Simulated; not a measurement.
# Ti2As2Te2AuSm, a composed functional: a self-consistent calculation at fixed positions

Program: an electronic-structure code (development build), plane waves with its own PAW datasets. The cell is a stack of two films. It was generated, and needn't be a real material.

## Input

Lengths are in Å, energies in eV and positions fractional. Keys for the starting density, mixing and convergence are left out.

```yaml
crystal:
  lattice:
    - [3.666573, -0.033199, -0.013135]
    - [0.047855, -5.249677, -0.002195]
    - [-0.034794, 0.004034, 9.679476]
  atoms:
    - { symbol: Ti, position: [0.615408, 0.594409, 0.477256], spin: 1.0 }
    - { symbol: Ti, position: [0.140674, 0.145886, 0.045626], spin: 1.0 }
    - { symbol: As, position: [0.058767, 0.860809, 0.589814], spin: 0.0 }
    - { symbol: As, position: [0.162182, 0.358117, 0.579377], spin: 0.0 }
    - { symbol: Te, position: [0.178665, 0.621612, 0.181345], spin: 0.0 }
    - { symbol: Te, position: [0.645134, 0.089917, 0.302163], spin: 0.0 }
    - { symbol: Au, position: [0.134848, 0.018235, 0.808552], spin: 0.0 }
    - { symbol: Sm, position: [0.631083, 0.498158, 0.827548], spin: 5.0 }
kpoints:
  mp_grid: { grid: [5, 4, 2], shift: [0.0, 0.0, 0.0] }
magnetization:
  spin_polarized: true
scf:
  occupations: { method: gaussian, width: 0.0142 }
hamiltonian:
  pseudopotentials: { kind: paw }
  xc: { exchange: r2scan, correlation: pbe }
basis:
  ecutwfc: 500
```

## Result

- Free energy: -50146.1767 eV per cell, -6268.2721 eV per atom (its zero depends on the PAW datasets)
- Energy extrapolated to zero smearing: -50146.1765 eV per cell
- Valence electrons: 121
- k-points at the start of the run: 22
- Spin: collinear
- Total spin moment of the cell: about 7.3 μB

Electrons near each atom are the smooth valence density's integral over a sphere (radii in Å: Ti 1.40, As 1.40, Te 1.40, Au 1.40, Sm 1.40). The spheres may overlap, only waves up to 11 Å⁻¹ are summed, and the values aren't ionic charges. The spin moments are the program's own, from other spheres that don't overlap.

| Atom | Electrons | Spin moment, μB |
|---|---|---|
| Ti 1 | 11.00 | 0.07 |
| Ti 2 | 10.74 | 0.87 |
| As 3 | 14.47 | -0.02 |
| As 4 | 14.39 | -0.04 |
| Te 5 | 14.09 | -0.08 |
| Te 6 | 14.06 | -0.08 |
| Au 7 | 18.18 | 0.01 |
| Sm 8 | 13.72 | 5.68 |

Long-wave Fourier components of the smooth valence density, as its integral over the cell times exp(-iG·r), in electrons:

| h k l | d, Å | Re | Im |
|---|---|---|---|
| 0 0 1 | 9.679 | -10.2 | 11.7 |
| 0 1 0 | 5.249 | 2.93 | -2.44 |
| 0 0 2 | 4.840 | -7.22 | -5.94 |
| 0 1 -1 | 4.616 | 4.74 | -8.81 |
| 0 1 1 | 4.613 | 7.57 | -4.94 |
| 1 0 0 | 3.666 | 15.6 | -18.5 |
| 0 1 -2 | 3.559 | -15.5 | -8.22 |
| 0 1 2 | 3.557 | -3.34 | 5.93 |
| 1 0 -1 | 3.437 | -6.40 | -18.2 |
| 1 0 1 | 3.420 | 8.72 | 5.17 |
| 0 0 3 | 3.226 | -23.3 | 13.8 |
| 1 1 0 | 3.031 | 13.8 | -5.59 |
| 1 -1 0 | 2.980 | 17.8 | -8.49 |
| 1 0 -2 | 2.932 | 29.5 | 18.9 |

This state isn't known to be the ground state. An open f shell has many self-consistent states, and a run often ends in a higher one.
